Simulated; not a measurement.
# Pt7Sb3Tb3, r2SCAN: a self-consistent calculation at fixed positions

Program: an electronic-structure code (development build), plane waves with its own PAW datasets. The cell is a crystal's, with a point defect. It was generated, and needn't be a real material.

## Input

Lengths are in Å, energies in eV and positions fractional. Keys for the starting density, mixing and convergence are left out.

```yaml
crystal:
  lattice:
    - [-0.044886, 4.164228, -0.027115]
    - [7.997471, -2.168265, -0.031023]
    - [-1.669345, 2.151457, -7.843097]
  atoms:
    - { symbol: Pt, position: [0.983615, 0.708388, 0.692004] }
    - { symbol: Pt, position: [0.98545, 0.292102, 0.352587] }
    - { symbol: Sb, position: [0.189323, 0.314474, 0.982903] }
    - { symbol: Pt, position: [0.384801, 0.610794, 0.840301] }
    - { symbol: Pt, position: [0.595784, 0.401883, 0.161046] }
    - { symbol: Tb, position: [0.159194, 0.653449, 0.31294] }
    - { symbol: Tb, position: [0.81613, 0.332739, 0.681253] }
    - { symbol: Pt, position: [0.490712, 0.501942, 0.500627] }
    - { symbol: Tb, position: [0.51802, 0.981734, 0.980688] }
    - { symbol: Sb, position: [0.389634, 0.142958, 0.404528] }
    - { symbol: Sb, position: [0.620624, 0.852671, 0.580054] }
    - { symbol: Pt, position: [0.153097, 0.074384, 0.73966] }
    - { symbol: Pt, position: [0.836241, 0.939586, 0.270031] }
kpoints:
  mp_grid: { grid: [5, 3, 3], shift: [0.0, 0.0, 0.5] }
magnetization:
  spin_polarized: false
scf:
  occupations: { method: fermi_dirac }
  lower_state_search: standard
hamiltonian:
  pseudopotentials: { kind: paw }
  xc: r2scan
basis:
  ecutwfc: 500
```

## Result

- Free energy: -137117.5189 eV per cell, -10547.5015 eV per atom (its zero depends on the PAW datasets)
- Energy extrapolated to zero smearing: -137117.2967 eV per cell
- Valence electrons: 228
- k-points at the start of the run: 23
- Spin: not polarised

Electrons near each atom are the smooth valence density's integral over a sphere (radii in Å: Pt 1.40, Sb 1.40, Tb 1.40). The spheres may overlap, only waves up to 11 Å⁻¹ are summed, and the values aren't ionic charges.

| Atom | Electrons |
|---|---|
| Pt 1 | 17.28 |
| Pt 2 | 17.49 |
| Sb 3 | 13.53 |
| Pt 4 | 17.12 |
| Pt 5 | 17.30 |
| Tb 6 | 16.86 |
| Tb 7 | 17.00 |
| Pt 8 | 17.26 |
| Tb 9 | 16.77 |
| Sb 10 | 13.50 |
| Sb 11 | 13.37 |
| Pt 12 | 17.25 |
| Pt 13 | 17.11 |

Long-wave Fourier components of the smooth valence density, as its integral over the cell times exp(-iG·r), in electrons:

| h k l | d, Å | Re | Im |
|---|---|---|---|
| 0 0 1 | 7.838 | -24.3 | 4.51 |
| 0 1 0 | 7.812 | -11.3 | -11.1 |
| 0 1 -1 | 6.187 | 22.4 | -7.42 |
| 0 1 1 | 5.051 | -5.29 | -4.11 |
| 1 -1 1 | 3.976 | 0.13 | 7.22 |
| 0 0 2 | 3.919 | -23.0 | 11.4 |
| 1 0 0 | 3.916 | -5.82 | -5.67 |
| 0 2 0 | 3.906 | 3.53 | 7.34 |
| 1 -1 0 | 3.854 | 3.59 | 12.2 |
| 1 0 1 | 3.845 | -6.00 | -10.4 |
| 0 1 -2 | 3.823 | -3.33 | -15.3 |
| 0 2 -1 | 3.814 | -3.30 | 14.1 |
| 1 -2 1 | 3.304 | 7.67 | 9.87 |
| 1 -1 2 | 3.302 | -23.6 | 10.9 |

This state isn't known to be the ground state.
